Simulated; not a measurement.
# Cr2O4H2, PBE: a self-consistent calculation at fixed positions

Program: an electronic-structure code (development build), plane waves with its own PAW datasets. The cell is a slab in vacuum. It was generated, and needn't be a real material.

## Input

Lengths are in Å, energies in eV and positions fractional. Keys for the starting density, mixing and convergence are left out.

```yaml
crystal:
  lattice:
    - [5.57557, 0.0, 0.0]
    - [0.00431, -4.189697, 0.0]
    - [0.0, 0.0, 13.907787]
  atoms:
    - { symbol: Cr, position: [0.952423, 0.231144, 0.025786] }
    - { symbol: Cr, position: [0.452863, 0.755693, 0.041016] }
    - { symbol: O, position: [0.163087, 0.487847, 0.093263] }
    - { symbol: O, position: [0.689712, 0.541245, 0.083953] }
    - { symbol: O, position: [0.402548, 0.997789, 0.140951] }
    - { symbol: O, position: [0.923016, 0.985278, 0.14584] }
    - { symbol: H, position: [0.30693, 0.24325, 0.115761] }
    - { symbol: H, position: [0.822993, 0.795284, 0.1287] }
kpoints:
  mp_grid: { grid: [3, 4, 1], shift: [0.0, 0.0, 0.0] }
magnetization:
  spin_polarized: false
scf:
  occupations: { method: fermi_dirac }
  lower_state_search: "off"
hamiltonian:
  pseudopotentials: { kind: paw }
  xc: pbe
basis:
  ecutwfc: 420
```

## Result

- Free energy: -9049.0291 eV per cell, -1131.1286 eV per atom (its zero depends on the PAW datasets)
- Energy extrapolated to zero smearing: -9048.8237 eV per cell
- Valence electrons: 54
- k-points at the start of the run: 7
- Spin: not polarised

Electrons near each atom are the smooth valence density's integral over a sphere (radii in Å: Cr 1.40, O 0.95, H 0.66). The spheres may overlap, only waves up to 11 Å⁻¹ are summed, and the values aren't ionic charges.

| Atom | Electrons |
|---|---|
| Cr 1 | 13.40 |
| Cr 2 | 14.31 |
| O 3 | 5.60 |
| O 4 | 5.66 |
| O 5 | 5.62 |
| O 6 | 5.67 |
| H 7 | 0.73 |
| H 8 | 1.03 |

Long-wave Fourier components of the smooth valence density, as its integral over the cell times exp(-iG·r), in electrons:

| h k l | d, Å | Re | Im |
|---|---|---|---|
| 0 0 1 | 13.908 | 45.3 | -22.7 |
| 0 0 2 | 6.954 | 25.3 | -33.4 |
| 1 0 0 | 5.576 | 1.29 | -0.19 |
| 1 0 1 | 5.175 | 0.27 | 0.07 |
| 1 0 -1 | 5.175 | 1.69 | 0.12 |
| 0 0 3 | 4.636 | 6.53 | -29.4 |
| 1 0 2 | 4.350 | -0.53 | 1.40 |
| 1 0 -2 | 4.350 | 1.52 | 0.21 |
| 0 1 0 | 4.190 | 2.24 | 1.51 |
| 0 1 1 | 4.012 | 1.58 | -2.22 |
| 0 1 -1 | 4.012 | -2.17 | 4.07 |
| 0 1 2 | 3.589 | -1.97 | -2.09 |
| 0 1 -2 | 3.589 | -7.95 | 1.09 |
| 1 0 3 | 3.565 | -0.11 | 3.26 |

This state isn't known to be the ground state.
